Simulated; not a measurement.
# Li2S2H2, a composed functional: a self-consistent calculation at fixed positions

Program: an electronic-structure code (development build), plane waves with its own PAW datasets. The cell is strained, with displaced atoms. It was generated, and needn't be a real material.

## Input

Lengths are in Å, energies in eV and positions fractional. Keys for the starting density, mixing and convergence are left out.

```yaml
crystal:
  lattice:
    - [-6.245417, -0.106772, 0.09971]
    - [-0.093373, -2.739026, 2.691983]
    - [0.004062, 2.732428, 2.68526]
  atoms:
    - { symbol: Li, position: [0.496842, 0.494126, 0.500357] }
    - { symbol: Li, position: [0.996826, 0.489466, 0.519506] }
    - { symbol: S, position: [0.259117, 0.47717, 0.986812] }
    - { symbol: S, position: [0.762604, 0.000888, 0.448316] }
    - { symbol: H, position: [0.752702, 0.971476, 0.139138] }
    - { symbol: H, position: [0.245626, 0.140818, 0.985027] }
kpoints:
  mp_grid: { grid: [2, 3, 3], shift: [0, 0, 0] }
magnetization:
  spin_polarized: false
scf:
  occupations: { method: gaussian, width: 0.0438 }
hamiltonian:
  pseudopotentials: { kind: paw }
  xc:
    exchange: pbe
    correlation: pbe
    exx: [{ coeff: 0.342, omega: 1.177 }, { coeff: 0.034 }]
basis:
  ecutwfc: 420
```

## Result

The hybrid ran on the mesh above. Its free energy and density were then corrected to a 3×5×5 mesh, by adding the change that a PBE run showed between the two meshes.

- Free energy: -2250.3996 eV per cell, -375.0666 eV per atom (its zero depends on the PAW datasets)
- Valence electrons: 20
- k-points at the start of the run: 10
- Spin: not polarised

Electrons near each atom are the smooth valence density's integral over a sphere (radii in Å: Li 1.40, S 1.32, H 0.66). The spheres may overlap, only waves up to 11 Å⁻¹ are summed, and the values aren't ionic charges.

| Atom | Electrons |
|---|---|
| Li 1 | 2.80 |
| Li 2 | 2.82 |
| S 3 | 5.60 |
| S 4 | 5.72 |
| H 5 | 0.93 |
| H 6 | 0.80 |

Long-wave Fourier components of the smooth valence density, as its integral over the cell times exp(-iG·r), in electrons:

| h k l | d, Å | Re | Im |
|---|---|---|---|
| 1 0 0 | 6.240 | 0.15 | 0.00 |
| 0 1 0 | 3.837 | -3.10 | -1.24 |
| 0 0 1 | 3.830 | -2.96 | -1.17 |
| 1 1 0 | 3.340 | -0.65 | 6.58 |
| 1 0 -1 | 3.266 | -2.23 | -6.32 |
| 1 0 1 | 3.263 | 1.48 | -6.08 |
| 1 -1 0 | 3.201 | 1.49 | 6.19 |
| 2 0 0 | 3.120 | -2.99 | 0.89 |
| 0 1 -1 | 2.735 | -0.30 | 1.03 |
| 0 1 1 | 2.688 | 0.12 | -2.08 |
| 1 1 -1 | 2.537 | -1.77 | 0.42 |
| 1 1 1 | 2.498 | 0.10 | -0.13 |
| 2 1 0 | 2.479 | -4.04 | 0.37 |
| 1 -1 1 | 2.473 | 1.61 | -0.21 |

This state isn't known to be the ground state.
